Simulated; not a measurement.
# YRh3B, PBE: a self-consistent calculation at fixed positions

Program: an electronic-structure code (development build), plane waves with its own PAW datasets. The cell is strained, with displaced atoms. It was generated, and needn't be a real material.

## Input

Lengths are in Å, energies in eV and positions fractional. Keys for the starting density, mixing and convergence are left out.

```yaml
crystal:
  lattice:
    - [4.018969, -0.113966, -0.044302]
    - [-0.113966, 4.038814, 0.127899]
    - [-0.044302, 0.127899, 4.042963]
  atoms:
    - { symbol: "Y", position: [0.988815, 0.999259, 0.991301] }
    - { symbol: Rh, position: [0.038964, 0.514965, 0.476701] }
    - { symbol: Rh, position: [0.505454, 0.022192, 0.468307] }
    - { symbol: Rh, position: [0.506569, 0.498547, 0.003811] }
    - { symbol: B, position: [0.481067, 0.498755, 0.50584] }
kpoints:
  mp_grid: { grid: [5, 5, 5], shift: [0.5, 0.5, 0.0] }
magnetization:
  spin_polarized: false
scf:
  occupations: { method: fermi_dirac }
hamiltonian:
  pseudopotentials: { kind: paw }
  xc: pbe
basis:
  ecutwfc: 420
```

## Result

- Free energy: -23215.5385 eV per cell, -4643.1077 eV per atom (its zero depends on the PAW datasets)
- Energy extrapolated to zero smearing: -23215.4921 eV per cell
- Valence electrons: 65
- k-points at the start of the run: 63
- Spin: not polarised

Electrons near each atom are the smooth valence density's integral over a sphere (radii in Å: Y 1.40, Rh 1.40, B 1.15). The spheres may overlap, only waves up to 11 Å⁻¹ are summed, and the values aren't ionic charges.

| Atom | Electrons |
|---|---|
| Y 1 | 9.24 |
| Rh 2 | 16.89 |
| Rh 3 | 16.80 |
| Rh 4 | 16.79 |
| B 5 | 4.13 |

Long-wave Fourier components of the smooth valence density, as its integral over the cell times exp(-iG·r), in electrons:

| h k l | d, Å | Re | Im |
|---|---|---|---|
| 0 0 1 | 4.036 | -7.53 | -4.35 |
| 0 1 0 | 4.028 | -7.97 | -0.70 |
| 1 0 0 | 4.014 | -8.27 | -1.94 |
| 0 1 1 | 2.944 | -4.06 | 0.35 |
| 1 -1 0 | 2.925 | -3.90 | 0.46 |
| 1 0 -1 | 2.874 | -3.54 | 2.08 |
| 1 0 1 | 2.819 | -4.13 | 4.08 |
| 1 1 0 | 2.767 | -3.31 | 5.31 |
| 0 1 -1 | 2.766 | -3.74 | 0.46 |
| 1 -1 -1 | 2.438 | 28.8 | -3.73 |
| 1 1 1 | 2.314 | 27.1 | -1.50 |
| 1 -1 1 | 2.305 | 26.8 | 2.13 |
| 1 1 -1 | 2.252 | 24.9 | -6.75 |
| 0 0 2 | 2.018 | 22.8 | 4.48 |

This state isn't known to be the ground state.
